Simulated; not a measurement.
# Sn2Cd6Y6, r2SCAN: a self-consistent calculation at fixed positions

Program: an electronic-structure code (development build), plane waves with its own PAW datasets. The cell is a known structure type with other elements put in, then strained and with its atoms displaced. It was generated, and needn't be a real material.

## Input

Lengths are in Å, energies in eV and positions fractional. Keys for the starting density, mixing and convergence are left out.

```yaml
crystal:
  lattice:
    - [4.454938, -0.001506, 0.023143]
    - [2.229327, -5.565479, 0.04949]
    - [-0.073474, 0.097589, -14.107051]
  atoms:
    - { symbol: Sn, position: [0.021409, 0.997587, 0.004521] }
    - { symbol: Sn, position: [0.976375, 0.012905, 0.499509] }
    - { symbol: Cd, position: [0.69991, 0.601379, 0.743003] }
    - { symbol: Cd, position: [0.303327, 0.424439, 0.255639] }
    - { symbol: "Y", position: [0.016854, 0.978799, 0.747428] }
    - { symbol: "Y", position: [0.038465, 0.95588, 0.252177] }
    - { symbol: Cd, position: [0.523378, 0.903417, 0.913615] }
    - { symbol: Cd, position: [0.44261, 0.174093, 0.400661] }
    - { symbol: Cd, position: [0.424266, 0.162376, 0.066486] }
    - { symbol: Cd, position: [0.601861, 0.824285, 0.570079] }
    - { symbol: "Y", position: [0.282755, 0.403621, 0.897831] }
    - { symbol: "Y", position: [0.737786, 0.583847, 0.394313] }
    - { symbol: "Y", position: [0.735172, 0.56924, 0.101395] }
    - { symbol: "Y", position: [0.328717, 0.415025, 0.601176] }
kpoints:
  mp_grid: { grid: [4, 3, 2], shift: [0.0, 0.5, 0.0] }
magnetization:
  spin_polarized: false
scf:
  occupations: { method: gaussian, width: 0.0161 }
  lower_state_search: "off"
hamiltonian:
  pseudopotentials: { kind: paw }
  xc: r2scan
basis:
  ecutwfc: 500
```

## Result

- Free energy: -84846.0827 eV per cell, -6060.4345 eV per atom (its zero depends on the PAW datasets)
- Energy extrapolated to zero smearing: -84846.0816 eV per cell
- Valence electrons: 214
- k-points at the start of the run: 14
- Spin: not polarised

Electrons near each atom are the smooth valence density's integral over a sphere (radii in Å: Sn 1.40, Cd 1.40, Y 1.40). The spheres may overlap, only waves up to 11 Å⁻¹ are summed, and the values aren't ionic charges.

| Atom | Electrons |
|---|---|
| Sn 1 | 12.60 |
| Sn 2 | 12.47 |
| Cd 3 | 18.94 |
| Cd 4 | 19.02 |
| Y 5 | 8.74 |
| Y 6 | 8.74 |
| Cd 7 | 19.20 |
| Cd 8 | 19.11 |
| Cd 9 | 19.22 |
| Cd 10 | 19.11 |
| Y 11 | 8.85 |
| Y 12 | 8.84 |
| Y 13 | 8.77 |
| Y 14 | 8.78 |

Long-wave Fourier components of the smooth valence density, as its integral over the cell times exp(-iG·r), in electrons:

| h k l | d, Å | Re | Im |
|---|---|---|---|
| 0 0 1 | 14.105 | -0.69 | -1.57 |
| 0 0 2 | 7.053 | 18.4 | 5.09 |
| 0 1 0 | 5.564 | 20.3 | -1.07 |
| 0 1 -1 | 5.201 | 41.6 | -10.8 |
| 0 1 1 | 5.152 | -26.0 | -2.26 |
| 0 0 3 | 4.702 | 10.2 | 0.28 |
| 0 1 -2 | 4.398 | 38.8 | -13.9 |
| 0 1 2 | 4.340 | 53.9 | 0.27 |
| 1 1 0 | 4.136 | -35.6 | 5.87 |
| 1 0 0 | 4.135 | -40.0 | -2.33 |
| 1 1 -1 | 3.985 | -34.8 | -0.56 |
| 1 0 -1 | 3.973 | 25.1 | -11.0 |
| 1 0 1 | 3.963 | -27.4 | -13.1 |
| 1 1 1 | 3.954 | 27.6 | -5.78 |

This state isn't known to be the ground state.
